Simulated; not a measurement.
# F12In2Mn, a composed functional: a self-consistent calculation at fixed positions

Program: an electronic-structure code (development build), plane waves with its own PAW datasets. The cell is a slab in vacuum. It was generated, and needn't be a real material.

## Input

Lengths are in Å, energies in eV and positions fractional. Keys for the starting density, mixing and convergence are left out.

```yaml
crystal:
  lattice:
    - [5.234389, 0.0, 0.0]
    - [-0.889934, 8.914876, 0.0]
    - [0.0, 0.0, 20.57949387]
  atoms:
    - { symbol: F, position: [0.627856, 0.728312, 0.58696749] }
    - { symbol: F, position: [0.777073, 0.482788, 0.45900668] }
    - { symbol: F, position: [0.648879, 0.018285, 0.58237887] }
    - { symbol: F, position: [0.784091, 0.210083, 0.47694683] }
    - { symbol: In, position: [0.488558, 0.868856, 0.52247775] }
    - { symbol: In, position: [0.93544, 0.360979, 0.52731659] }
    - { symbol: F, position: [0.309273, 0.026497, 0.47916798] }
    - { symbol: F, position: [0.114386, 0.194877, 0.57540433] }
    - { symbol: Mn, position: [0.454026, 0.527423, 0.41303251] }
    - { symbol: F, position: [0.346655, 0.707868, 0.48002251] }
    - { symbol: F, position: [0.053716, 0.523634, 0.57058393] }
    - { symbol: F, position: [0.713272, 0.860343, 0.45608346] }
    - { symbol: F, position: [0.630641, 0.350409, 0.58153049] }
    - { symbol: F, position: [0.172831, 0.81861, 0.57191736] }
    - { symbol: F, position: [0.255526, 0.379434, 0.47179815] }
kpoints:
  mp_grid: { grid: [4, 2, 1], shift: [0.5, 0.5, 0.0] }
magnetization:
  spin_polarized: false
scf:
  occupations: { method: fermi_dirac }
  lower_state_search: "off"
hamiltonian:
  pseudopotentials: { kind: paw }
  xc: { exchange: { slater: 0.6, rpw86: 0.4 }, correlation: pbesol }
efield:
  axis: 3
  dipole_correction: true
  amplitude: 0.21
basis:
  ecutwfc: 420
```

## Result

- Free energy: -24436.0364 eV per cell, -1629.0691 eV per atom (its zero depends on the PAW datasets)
- Energy extrapolated to zero smearing: -24435.5119 eV per cell
- Valence electrons: 125
- k-points at the start of the run: 4
- Spin: not polarised

Electrons near each atom are the smooth valence density's integral over a sphere (radii in Å: F 0.96, In 1.40, Mn 1.40). The spheres may overlap, only waves up to 11 Å⁻¹ are summed, and the values aren't ionic charges.

| Atom | Electrons |
|---|---|
| F 1 | 6.49 |
| F 2 | 6.65 |
| F 3 | 6.52 |
| F 4 | 6.67 |
| In 5 | 12.96 |
| In 6 | 12.83 |
| F 7 | 6.55 |
| F 8 | 6.46 |
| Mn 9 | 13.87 |
| F 10 | 6.72 |
| F 11 | 6.68 |
| F 12 | 6.71 |
| F 13 | 6.54 |
| F 14 | 6.51 |
| F 15 | 6.63 |

Long-wave Fourier components of the smooth valence density, as its integral over the cell times exp(-iG·r), in electrons:

| h k l | d, Å | Re | Im |
|---|---|---|---|
| 0 0 1 | 20.579 | -116 | 8.53 |
| 0 0 2 | 10.290 | 90.8 | -14.3 |
| 0 1 0 | 8.915 | -13.5 | 1.88 |
| 0 1 1 | 8.180 | 12.5 | 6.18 |
| 0 1 -1 | 8.180 | 10.5 | -8.82 |
| 0 0 3 | 6.860 | -56.8 | 15.3 |
| 0 1 2 | 6.738 | -7.94 | -12.7 |
| 0 1 -2 | 6.738 | -4.44 | 12.4 |
| 0 1 3 | 5.437 | 1.36 | 15.7 |
| 0 1 -3 | 5.437 | -2.74 | -11.7 |
| 1 0 0 | 5.208 | -16.9 | 3.49 |
| 0 0 4 | 5.145 | 22.6 | -11.0 |
| 1 0 1 | 5.049 | 12.1 | 3.98 |
| 1 0 -1 | 5.049 | 17.4 | -9.74 |

This state isn't known to be the ground state.
